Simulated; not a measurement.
# Zn2Na2Sb2, r2SCAN with spin-orbit coupling: a self-consistent calculation at fixed positions

Program: an electronic-structure code (development build), plane waves with its own PAW datasets. The cell is strained, with displaced atoms. It was generated, and needn't be a real material.

## Input

Lengths are in Å, energies in eV and positions fractional. Keys for the starting density, mixing and convergence are left out.

```yaml
crystal:
  lattice:
    - [4.384485, -0.005925, 0.00909]
    - [-0.005925, 4.420671, -0.014963]
    - [0.015335, -0.025241, 7.449521]
  atoms:
    - { symbol: Zn, position: [0.788617, 0.235256, 0.48546] }
    - { symbol: Zn, position: [0.226509, 0.742994, 0.501637] }
    - { symbol: Na, position: [0.261849, 0.214886, 0.157465] }
    - { symbol: Na, position: [0.728803, 0.772329, 0.827676] }
    - { symbol: Sb, position: [0.235838, 0.244684, 0.727337] }
    - { symbol: Sb, position: [0.800816, 0.702535, 0.252769] }
kpoints:
  mp_grid: { grid: [4, 4, 3], shift: [0.5, 0.5, 0.0] }
magnetization:
  noncollinear: true
  spin_orbit: true
scf:
  occupations: { method: fermi_dirac }
hamiltonian:
  pseudopotentials: { kind: paw_fr }
  xc: r2scan
basis:
  ecutwfc: 500
```

## Result

- Free energy: -22602.9345 eV per cell, -3767.1557 eV per atom (its zero depends on the PAW datasets)
- Energy extrapolated to zero smearing: -22602.9343 eV per cell
- Valence electrons: 72
- k-points at the start of the run: 24
- Spin: spinor wavefunctions, with every site's spin moment under 0.01 μB

Electrons near each atom are the smooth valence density's integral over a sphere (radii in Å: Zn 1.40, Na 1.40, Sb 1.40). The spheres may overlap, only waves up to 11 Å⁻¹ are summed, and the values aren't ionic charges.

| Atom | Electrons |
|---|---|
| Zn 1 | 11.14 |
| Zn 2 | 11.15 |
| Na 3 | 8.28 |
| Na 4 | 8.27 |
| Sb 5 | 13.21 |
| Sb 6 | 13.23 |

Long-wave Fourier components of the smooth valence density, as the integral over the cell of the density times exp(-iG·r), in electrons:

| h k l | d, Å | Re | Im |
|---|---|---|---|
| 0 0 1 | 7.449 | -16.0 | -0.66 |
| 0 1 0 | 4.421 | 0.19 | -0.36 |
| 1 0 0 | 4.384 | 6.93 | -0.77 |
| 0 1 -1 | 3.813 | -6.65 | -2.23 |
| 0 1 1 | 3.790 | 8.36 | 3.70 |
| 1 0 1 | 3.785 | 4.55 | -2.06 |
| 1 0 -1 | 3.772 | -13.6 | 3.91 |
| 0 0 2 | 3.725 | -8.95 | -1.72 |
| 1 -1 0 | 3.117 | 12.9 | -3.00 |
| 1 1 0 | 3.109 | -14.7 | -1.51 |
| 1 -1 1 | 2.884 | 12.7 | 0.40 |
| 1 1 -1 | 2.871 | -21.7 | 0.18 |
| 1 -1 -1 | 2.868 | 29.3 | -4.49 |
| 1 1 1 | 2.867 | -21.2 | -1.58 |

This state isn't known to be the ground state.
